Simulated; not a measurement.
# HB3, PBE: a self-consistent calculation at fixed positions

Program: an electronic-structure code (development build), plane waves with its own PAW datasets. The system is an isolated atom, molecule or cluster in a periodic box.

## Input

Lengths are in Å, energies in eV and positions fractional. Keys for the starting density, mixing and convergence are left out.

```yaml
crystal:
  lattice:
    - [12.803946, 0.0, 0.0]
    - [0.0, 13.425614, 0.0]
    - [0.0, 0.0, 12.804632]
  atoms:
    - { symbol: H, position: [0.450112148, 0.429269855, 0.47863154] }
    - { symbol: B, position: [0.450343878, 0.502930764, 0.549911984] }
    - { symbol: B, position: [0.549887852, 0.570730145, 0.523106534] }
    - { symbol: B, position: [0.546735746, 0.467799553, 0.450088016] }
kpoints:
  mp_grid: { grid: [1, 1, 1], shift: [0.0, 0.0, 0.0] }
magnetization:
  spin_polarized: false
scf:
  occupations: { method: fermi_dirac, width: 0.0256 }
  lower_state_search: "off"
hamiltonian:
  pseudopotentials: { kind: paw }
  xc: pbe
total_charge: 1
basis:
  ecutwfc: 420
```

## Result

- Free energy: -466.4437 eV per cell, -116.6109 eV per atom (its zero depends on the PAW datasets)
- Energy extrapolated to zero smearing: -466.4260 eV per cell
- Valence electrons: 9
- k-points at the start of the run: 1
- Spin: not polarised

Electrons near each atom are the smooth valence density's integral over a sphere (radii in Å: H 0.66, B 1.15). The spheres may overlap, only waves up to 11 Å⁻¹ are summed, and the values aren't ionic charges.

| Atom | Electrons |
|---|---|
| H 1 | 0.70 |
| B 2 | 2.66 |
| B 3 | 2.58 |
| B 4 | 2.54 |

Long-wave Fourier components of the smooth valence density, as its integral over the cell times exp(-iG·r), in electrons:

| h k l | d, Å | Re | Im |
|---|---|---|---|
| 0 1 0 | 13.426 | -8.32 | 0.30 |
| 0 0 1 | 12.805 | -8.36 | 0.27 |
| 1 0 0 | 12.804 | -8.28 | 0.49 |
| 0 1 1 | 9.266 | 7.44 | -0.53 |
| 0 1 -1 | 9.266 | 8.02 | -0.04 |
| 1 1 0 | 9.266 | 7.44 | -0.70 |
| 1 -1 0 | 9.266 | 7.87 | -0.15 |
| 1 0 1 | 9.054 | 7.94 | -0.70 |
| 1 0 -1 | 9.054 | 7.44 | -0.21 |
| 1 1 1 | 7.506 | -6.87 | 0.85 |
| 1 1 -1 | 7.506 | -6.93 | 0.46 |
| 1 -1 1 | 7.506 | -7.83 | 0.41 |
| 1 -1 -1 | 7.506 | -6.81 | -0.13 |
| 0 2 0 | 6.713 | 6.56 | -0.42 |

This state isn't known to be the ground state.
